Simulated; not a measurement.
# Sc2Si4Lu2Ge2Te2, a composed functional: a self-consistent calculation at fixed positions

Program: an electronic-structure code (development build), plane waves with its own PAW datasets. The cell is a stack of two films. It was generated, and needn't be a real material.

## Input

Lengths are in Å, energies in eV and positions fractional. Keys for the starting density, mixing and convergence are left out.

```yaml
crystal:
  lattice:
    - [4.199044, -0.072352, -0.033039]
    - [-0.070388, 3.845206, -0.041253]
    - [-0.133411, -0.171225, 16.583246]
  atoms:
    - { symbol: Sc, position: [0.663224, 0.512964, 0.143487] }
    - { symbol: Sc, position: [0.664163, 0.979455, 0.329407] }
    - { symbol: Si, position: [0.191452, 0.969102, 0.087114] }
    - { symbol: Si, position: [0.156279, 0.50196, 0.261767] }
    - { symbol: Si, position: [0.137606, 0.520306, 0.02292] }
    - { symbol: Si, position: [0.174299, 0.00196, 0.209223] }
    - { symbol: Lu, position: [0.553477, 0.332306, 0.540243] }
    - { symbol: Lu, position: [0.57701, 0.340443, 0.835742] }
    - { symbol: Ge, position: [0.012656, 0.312299, 0.677005] }
    - { symbol: Ge, position: [0.568448, 0.806689, 0.684465] }
    - { symbol: Te, position: [0.057789, 0.768912, 0.907998] }
    - { symbol: Te, position: [0.137899, 0.824541, 0.455734] }
kpoints:
  mp_grid: { grid: [4, 5, 1], shift: [0.5, 0.0, 0.0] }
magnetization:
  spin_polarized: false
scf:
  occupations: { method: fermi_dirac }
  lower_state_search: "off"
hamiltonian:
  pseudopotentials: { kind: paw }
  xc: { exchange: { b88: 0.86, rpbe: 0.14 }, correlation: pbe }
basis:
  ecutwfc: 420
```

## Result

- Free energy: -58973.5358 eV per cell, -4914.4613 eV per atom (its zero depends on the PAW datasets)
- Energy extrapolated to zero smearing: -58973.4271 eV per cell
- Valence electrons: 148
- k-points at the start of the run: 10
- Spin: not polarised

Electrons near each atom are the smooth valence density's integral over a sphere (radii in Å: Sc 1.40, Si 1.40, Lu 1.40, Ge 1.40, Te 1.40). The spheres may overlap, only waves up to 11 Å⁻¹ are summed, and the values aren't ionic charges.

| Atom | Electrons |
|---|---|
| Sc 1 | 9.55 |
| Sc 2 | 9.45 |
| Si 3 | 4.09 |
| Si 4 | 3.81 |
| Si 5 | 4.10 |
| Si 6 | 4.24 |
| Lu 7 | 22.83 |
| Lu 8 | 22.82 |
| Ge 9 | 12.80 |
| Ge 10 | 12.86 |
| Te 11 | 14.50 |
| Te 12 | 14.23 |

Long-wave Fourier components of the smooth valence density, as its integral over the cell times exp(-iG·r), in electrons:

| h k l | d, Å | Re | Im |
|---|---|---|---|
| 0 0 1 | 16.579 | -15.5 | 28.6 |
| 0 0 2 | 8.289 | 1.54 | 3.79 |
| 0 0 3 | 5.526 | -23.3 | 10.4 |
| 1 0 0 | 4.197 | -20.8 | 12.8 |
| 0 0 4 | 4.145 | -13.6 | 2.34 |
| 1 0 -1 | 4.084 | 18.4 | 10.7 |
| 1 0 1 | 4.052 | 4.82 | -11.4 |
| 0 1 0 | 3.843 | -14.0 | -9.34 |
| 1 0 -2 | 3.769 | 0.98 | -19.5 |
| 0 1 -1 | 3.761 | -23.3 | 21.9 |
| 0 1 1 | 3.726 | 8.58 | -4.93 |
| 1 0 2 | 3.720 | 9.63 | -9.01 |
| 0 1 -2 | 3.515 | 7.55 | -6.11 |
| 0 1 2 | 3.458 | -10.5 | 14.9 |

This state isn't known to be the ground state.
